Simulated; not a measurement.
# Mg4Pt2Si2Ag, r2SCAN: a self-consistent calculation at fixed positions

Program: an electronic-structure code (development build), plane waves with its own PAW datasets. The cell is a crystal's, with a point defect. It was generated, and needn't be a real material.

## Input

Lengths are in Å, energies in eV and positions fractional. Keys for the starting density, mixing and convergence are left out.

```yaml
crystal:
  lattice:
    - [2.132346, 3.598519, -0.08722]
    - [-2.204044, 3.639914, -0.014258]
    - [-0.146507, -0.117646, 8.993234]
  atoms:
    - { symbol: Mg, position: [0.356411, 0.294663, 0.585913] }
    - { symbol: Mg, position: [0.649159, 0.680056, 0.086916] }
    - { symbol: Mg, position: [0.287072, 0.378976, 0.912553] }
    - { symbol: Mg, position: [0.66229, 0.668003, 0.421539] }
    - { symbol: Pt, position: [0.338689, 0.30602, 0.250162] }
    - { symbol: Pt, position: [0.6659, 0.59705, 0.757256] }
    - { symbol: Si, position: [0.982395, 0.989842, 0.236091] }
    - { symbol: Si, position: [0.009596, 0.955421, 0.754034] }
    - { symbol: Ag, position: [0.98931, 0.995634, 0.977196] }
kpoints:
  mp_grid: { grid: [5, 5, 2], shift: [0.5, 0.5, 0.0] }
magnetization:
  spin_polarized: false
scf:
  occupations: { method: fermi_dirac, width: 0.1336 }
  lower_state_search: "off"
hamiltonian:
  pseudopotentials: { kind: paw }
  xc: r2scan
basis:
  ecutwfc: 500
```

## Result

- Free energy: -41662.7769 eV per cell, -4629.1974 eV per atom (its zero depends on the PAW datasets)
- Energy extrapolated to zero smearing: -41662.6958 eV per cell
- Valence electrons: 103
- k-points at the start of the run: 26
- Spin: not polarised

Electrons near each atom are the smooth valence density's integral over a sphere (radii in Å: Mg 1.40, Pt 1.40, Si 1.40, Ag 1.40). The spheres may overlap, only waves up to 11 Å⁻¹ are summed, and the values aren't ionic charges.

| Atom | Electrons |
|---|---|
| Mg 1 | 9.03 |
| Mg 2 | 9.30 |
| Mg 3 | 9.53 |
| Mg 4 | 8.96 |
| Pt 5 | 17.23 |
| Pt 6 | 17.31 |
| Si 7 | 3.79 |
| Si 8 | 4.36 |
| Ag 9 | 18.93 |

Long-wave Fourier components of the smooth valence density, as its integral over the cell times exp(-iG·r), in electrons:

| h k l | d, Å | Re | Im |
|---|---|---|---|
| 0 0 1 | 8.987 | 18.7 | 2.98 |
| 0 0 2 | 4.493 | -2.10 | 5.10 |
| 0 1 0 | 3.751 | -12.1 | -2.74 |
| 1 0 0 | 3.686 | -10.7 | 0.44 |
| 1 1 0 | 3.618 | -7.09 | -1.17 |
| 0 1 1 | 3.480 | 5.17 | -1.84 |
| 1 0 -1 | 3.462 | 23.6 | -3.45 |
| 0 1 -1 | 3.444 | 16.8 | 7.05 |
| 1 1 -1 | 3.389 | 5.90 | -6.60 |
| 1 0 1 | 3.360 | 7.98 | 2.90 |
| 1 1 1 | 3.324 | 22.2 | 8.90 |
| 0 0 3 | 2.996 | 8.43 | 5.34 |
| 1 0 -2 | 2.911 | 13.8 | -5.11 |
| 0 1 2 | 2.901 | 14.0 | 4.33 |

This state isn't known to be the ground state.
